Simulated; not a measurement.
# Ir4As4Se4, PBE +U: a self-consistent calculation at fixed positions

Program: an electronic-structure code (development build), plane waves with its own PAW datasets. The cell is a known structure type with other elements put in, then strained and with its atoms displaced. It was generated, and needn't be a real material.

## Input

Lengths are in Å, energies in eV and positions fractional. Keys for the starting density, mixing and convergence are left out.

```yaml
crystal:
  lattice:
    - [6.025934, -0.120902, -0.11547]
    - [-0.120902, 5.946715, -0.12306]
    - [-0.11547, -0.12306, 5.832384]
  atoms:
    - { symbol: Ir, position: [0.013471, 0.312727, 0.002598] }
    - { symbol: Ir, position: [0.010463, 0.716025, 0.486932] }
    - { symbol: Ir, position: [0.508019, 0.239536, 0.502634] }
    - { symbol: Ir, position: [0.474727, 0.772146, 0.016863] }
    - { symbol: As, position: [0.392198, 0.655829, 0.3521] }
    - { symbol: As, position: [0.608881, 0.382314, 0.869355] }
    - { symbol: As, position: [0.146761, 0.602083, 0.871239] }
    - { symbol: As, position: [0.880806, 0.377627, 0.370537] }
    - { symbol: Se, position: [0.654695, 0.876789, 0.621216] }
    - { symbol: Se, position: [0.401284, 0.135712, 0.144818] }
    - { symbol: Se, position: [0.873971, 0.834669, 0.136882] }
    - { symbol: Se, position: [0.083601, 0.105186, 0.610352] }
kpoints:
  mp_grid: { grid: [3, 3, 3], shift: [0.0, 0.0, 0.5] }
magnetization:
  spin_polarized: true
scf:
  occupations: { method: fermi_dirac }
hamiltonian:
  pseudopotentials: { kind: paw }
  xc: pbe
  hubbard:
    projectors: all-electron-ortho-atomic
    sites: [{ species: Ir, l: d, u_eff: 3.98 }]
basis:
  ecutwfc: 420
```

## Result

- Free energy: -89031.0066 eV per cell, -7419.2505 eV per atom (its zero depends on the PAW datasets)
- Energy extrapolated to zero smearing: -89030.9973 eV per cell
- Valence electrons: 192
- k-points at the start of the run: 14
- Spin: collinear, with every site's spin moment under 0.01 μB

Electrons near each atom are the smooth valence density's integral over a sphere (radii in Å: Ir 1.40, As 1.40, Se 1.40). The spheres may overlap, only waves up to 11 Å⁻¹ are summed, and the values aren't ionic charges.

| Atom | Electrons |
|---|---|
| Ir 1 | 16.52 |
| Ir 2 | 16.63 |
| Ir 3 | 16.40 |
| Ir 4 | 16.64 |
| As 5 | 14.49 |
| As 6 | 14.26 |
| As 7 | 14.97 |
| As 8 | 14.63 |
| Se 9 | 15.22 |
| Se 10 | 15.55 |
| Se 11 | 15.28 |
| Se 12 | 15.18 |

Long-wave Fourier components of the smooth valence density, as the integral over the cell of the density times exp(-iG·r), in electrons:

| h k l | d, Å | Re | Im |
|---|---|---|---|
| 1 0 0 | 6.019 | 0.01 | 1.19 |
| 0 1 0 | 5.939 | -5.17 | 4.21 |
| 0 0 1 | 5.825 | -2.06 | -6.82 |
| 1 -1 0 | 4.318 | -9.39 | 1.47 |
| 1 0 -1 | 4.272 | -4.14 | -9.72 |
| 0 1 -1 | 4.251 | -13.7 | 1.72 |
| 1 1 0 | 4.142 | -8.67 | 4.44 |
| 1 0 1 | 4.104 | -6.41 | -3.80 |
| 0 1 1 | 4.072 | -4.31 | 0.76 |
| 1 -1 1 | 3.473 | -9.34 | 17.1 |
| 1 1 -1 | 3.471 | -2.43 | -17.1 |
| 1 -1 -1 | 3.465 | 1.07 | 9.08 |
| 1 1 1 | 3.287 | -8.60 | -3.66 |
| 2 0 0 | 3.009 | 46.5 | 1.01 |

This state isn't known to be the ground state.
